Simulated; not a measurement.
# Sc2H4, a composed functional: a self-consistent calculation at fixed positions

Program: an electronic-structure code (development build), plane waves with its own PAW datasets. The cell is strained, with displaced atoms. It was generated, and needn't be a real material.

## Input

Lengths are in Å, energies in eV and positions fractional. Keys for the starting density, mixing and convergence are left out.

```yaml
crystal:
  lattice:
    - [-2.5763, 5.046066, 2.536446]
    - [2.420089, 0.022443, 2.335349]
    - [2.467361, 2.480978, -0.024829]
  atoms:
    - { symbol: Sc, position: [0.99689, 0.004616, 0.013232] }
    - { symbol: Sc, position: [0.492903, 0.491408, 0.013362] }
    - { symbol: H, position: [0.124401, 0.364255, 0.261503] }
    - { symbol: H, position: [0.632245, 0.868728, 0.254454] }
    - { symbol: H, position: [0.383986, 0.14356, 0.730173] }
    - { symbol: H, position: [0.876819, 0.632269, 0.752962] }
kpoints:
  mp_grid: { grid: [2, 4, 5], shift: [0, 0, 0] }
magnetization:
  spin_polarized: false
scf:
  occupations: { method: gaussian, width: 0.1207 }
hamiltonian:
  pseudopotentials: { kind: paw }
  xc: { preset: r2scan0, exx: 0.319 }
basis:
  ecutwfc: 500
```

## Result

The hybrid ran on the mesh above. Its free energy and density were then corrected to a 3×6×6 mesh, by adding the change that an r2SCAN run showed between the two meshes.

- Free energy: -4347.5143 eV per cell, -724.5857 eV per atom (its zero depends on the PAW datasets)
- Valence electrons: 26
- k-points at the start of the run: 22
- Spin: not polarised

Electrons near each atom are the smooth valence density's integral over a sphere (radii in Å: Sc 1.40, H 0.66). The spheres may overlap, only waves up to 11 Å⁻¹ are summed, and the values aren't ionic charges.

| Atom | Electrons |
|---|---|
| Sc 1 | 9.43 |
| Sc 2 | 9.43 |
| H 3 | 0.70 |
| H 4 | 0.70 |
| H 5 | 0.71 |
| H 6 | 0.70 |

Long-wave Fourier components of the smooth valence density, as its integral over the cell times exp(-iG·r), in electrons:

| h k l | d, Å | Re | Im |
|---|---|---|---|
| 1 0 0 | 5.856 | 0.01 | -0.17 |
| 1 0 1 | 2.976 | 0.05 | -0.09 |
| 0 1 1 | 2.941 | -0.07 | -0.47 |
| 2 0 0 | 2.928 | 12.2 | 0.78 |
| 0 1 0 | 2.849 | -0.02 | -0.54 |
| 0 0 1 | 2.845 | 11.6 | -0.99 |
| 1 1 1 | 2.806 | 11.5 | -0.45 |
| 1 -1 0 | 2.770 | 11.6 | 0.22 |
| 2 0 1 | 2.495 | 7.98 | -0.06 |
| 1 -1 -1 | 2.480 | 7.87 | 1.13 |
| 1 1 0 | 2.395 | 7.65 | 0.56 |
| 1 0 -1 | 2.279 | 0.06 | -0.01 |
| 2 -1 0 | 2.260 | -0.03 | 0.19 |
| 2 1 1 | 2.255 | -0.03 | -0.57 |

This state isn't known to be the ground state.
